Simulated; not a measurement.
# CuCrO2, a composed functional: a self-consistent calculation at fixed positions

Program: an electronic-structure code (development build), plane waves with its own PAW datasets. The cell is a known structure type with other elements put in, then strained and with its atoms displaced. It was generated, and needn't be a real material.

## Input

Lengths are in Å, energies in eV and positions fractional. Keys for the starting density, mixing and convergence are left out.

```yaml
crystal:
  lattice:
    - [0.673104, -2.779703, -0.002569]
    - [0.680008, -1.30593, -2.39903]
    - [5.432821, 2.837089, 0.020223]
  atoms:
    - { symbol: Cu, position: [0.023116, 0.95551, 0.979979], spin: 1.0 }
    - { symbol: Cr, position: [0.015819, 0.514796, 0.509044], spin: 3.0 }
    - { symbol: O, position: [0.215987, 0.87474, 0.349572] }
    - { symbol: O, position: [0.680764, 0.212523, 0.672913] }
kpoints:
  mp_grid: { grid: [7, 7, 3], shift: [0, 0, 0] }
magnetization:
  spin_polarized: true
scf:
  occupations: { method: fermi_dirac }
hamiltonian:
  pseudopotentials: { kind: paw }
  xc:
    exchange: pbe
    correlation: pbe
    exx: { coeff: 0.382, omega: 0.173 }
basis:
  ecutwfc: 420
```

## Result

- Free energy: -11134.8034 eV per cell, -2783.7008 eV per atom (its zero depends on the PAW datasets)
- Energy extrapolated to zero smearing: -11134.8034 eV per cell
- Valence electrons: 45
- k-points at the start of the run: 74
- Spin: collinear
- Total spin moment of the cell: about 3.0 μB

Electrons near each atom are the smooth valence density's integral over a sphere (radii in Å: Cu 1.40, Cr 1.40, O 0.95). The spheres may overlap, only waves up to 11 Å⁻¹ are summed, and the values aren't ionic charges. The spin moments are the program's own, from other spheres that don't overlap.

| Atom | Electrons | Spin moment, μB |
|---|---|---|
| Cu 1 | 18.58 | 0.01 |
| Cr 2 | 15.41 | 2.12 |
| O 3 | 5.90 | 0.02 |
| O 4 | 6.00 | 0.04 |

Long-wave Fourier components of the smooth valence density, as its integral over the cell times exp(-iG·r), in electrons:

| h k l | d, Å | Re | Im |
|---|---|---|---|
| 0 0 1 | 5.887 | -0.81 | 3.30 |
| 0 0 2 | 2.943 | 19.2 | 3.18 |
| 1 0 -1 | 2.442 | 11.1 | -0.46 |
| 1 1 0 | 2.439 | 11.4 | 3.62 |
| 0 1 0 | 2.399 | 8.21 | 3.29 |
| 1 1 -1 | 2.376 | 21.2 | -0.88 |
| 1 0 0 | 2.365 | 19.7 | -2.86 |
| 0 1 1 | 2.341 | 22.8 | 2.67 |
| 1 0 -2 | 2.160 | 13.3 | -7.20 |
| 1 1 1 | 2.148 | 12.5 | 1.48 |
| 0 1 -1 | 2.118 | 12.5 | 2.91 |
| 1 1 -2 | 2.024 | -0.54 | -1.90 |
| 1 0 1 | 2.010 | 0.34 | -0.42 |
| 0 1 2 | 2.005 | -2.22 | 9.71 |

This state isn't known to be the ground state.
